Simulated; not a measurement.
# Mg2W2, LDA: a self-consistent calculation at fixed positions

Program: an electronic-structure code (development build), plane waves with its own PAW datasets. The cell is a crystal's, with a point defect. It was generated, and needn't be a real material.

## Input

Lengths are in Å, energies in eV and positions fractional. Keys for the starting density, mixing and convergence are left out.

```yaml
crystal:
  lattice:
    - [4.823909, -0.02623, -0.105916]
    - [-0.031722, 5.751948, -0.048535]
    - [-0.082135, -0.042348, 5.025074]
  atoms:
    - { symbol: Mg, position: [0.954208, 0.108955, 0.252318] }
    - { symbol: W, position: [0.056299, 0.801266, 0.811233], spin: 1, spin_axis: [0.43925, -0.01013, 0.89831] }
    - { symbol: W, position: [0.558415, 0.695139, 0.252679], spin: 1, spin_axis: [0.45481, 0.00503, -0.89057] }
    - { symbol: Mg, position: [0.476723, 0.32292, 0.835374] }
kpoints:
  mp_grid: { grid: [4, 3, 4], shift: [0.5, 0.0, 0.0] }
magnetization:
  noncollinear: true
  spin_orbit: false
scf:
  occupations: { method: fermi_dirac }
hamiltonian:
  pseudopotentials: { kind: paw }
  xc: lda
basis:
  ecutwfc: 420
```

## Result

- Free energy: -24050.7812 eV per cell, -6012.6953 eV per atom (its zero depends on the PAW datasets)
- Energy extrapolated to zero smearing: -24050.7044 eV per cell
- Valence electrons: 48
- k-points at the start of the run: 24
- Spin: spinor wavefunctions
- Total spin moment of the cell: about (0.1, 0.0, 0.1) μB

Electrons near each atom are the smooth valence density's integral over a sphere (radii in Å: Mg 1.40, W 1.40). The spheres may overlap, only waves up to 11 Å⁻¹ are summed, and the values aren't ionic charges. The spin moments are the program's own, under a smooth weight round each atom that overlaps its neighbours', so an atom can show some of a neighbour's spin and they needn't add up to the total.

| Atom | Electrons | Spin moment (x, y, z), μB |
|---|---|---|
| Mg 1 | 8.75 | 0.01, 0.00, 0.01 |
| W 2 | 11.83 | 0.94, -0.02, 1.22 |
| W 3 | 11.83 | -0.92, 0.01, -1.19 |
| Mg 4 | 8.66 | -0.01, 0.00, -0.01 |

Long-wave Fourier components of the smooth valence density, as its integral over the cell times exp(-iG·r), in electrons:

| h k l | d, Å | Re | Im |
|---|---|---|---|
| 0 1 0 | 5.751 | 2.70 | 8.44 |
| 0 0 1 | 5.021 | 8.25 | -2.02 |
| 1 0 0 | 4.821 | -0.19 | 1.30 |
| 0 1 -1 | 3.815 | -2.39 | 2.90 |
| 0 1 1 | 3.751 | 0.93 | -3.61 |
| 1 -1 0 | 3.716 | 14.3 | -2.11 |
| 1 1 0 | 3.674 | 14.7 | 2.41 |
| 1 0 -1 | 3.547 | -9.71 | -3.53 |
| 1 0 1 | 3.413 | 7.83 | -0.29 |
| 1 1 -1 | 3.024 | 23.7 | 5.96 |
| 1 -1 -1 | 3.014 | -21.0 | -0.39 |
| 1 -1 1 | 2.961 | 24.5 | -11.1 |
| 1 1 1 | 2.910 | -17.5 | 5.13 |
| 0 2 0 | 2.876 | -13.4 | -1.46 |

This state isn't known to be the ground state.
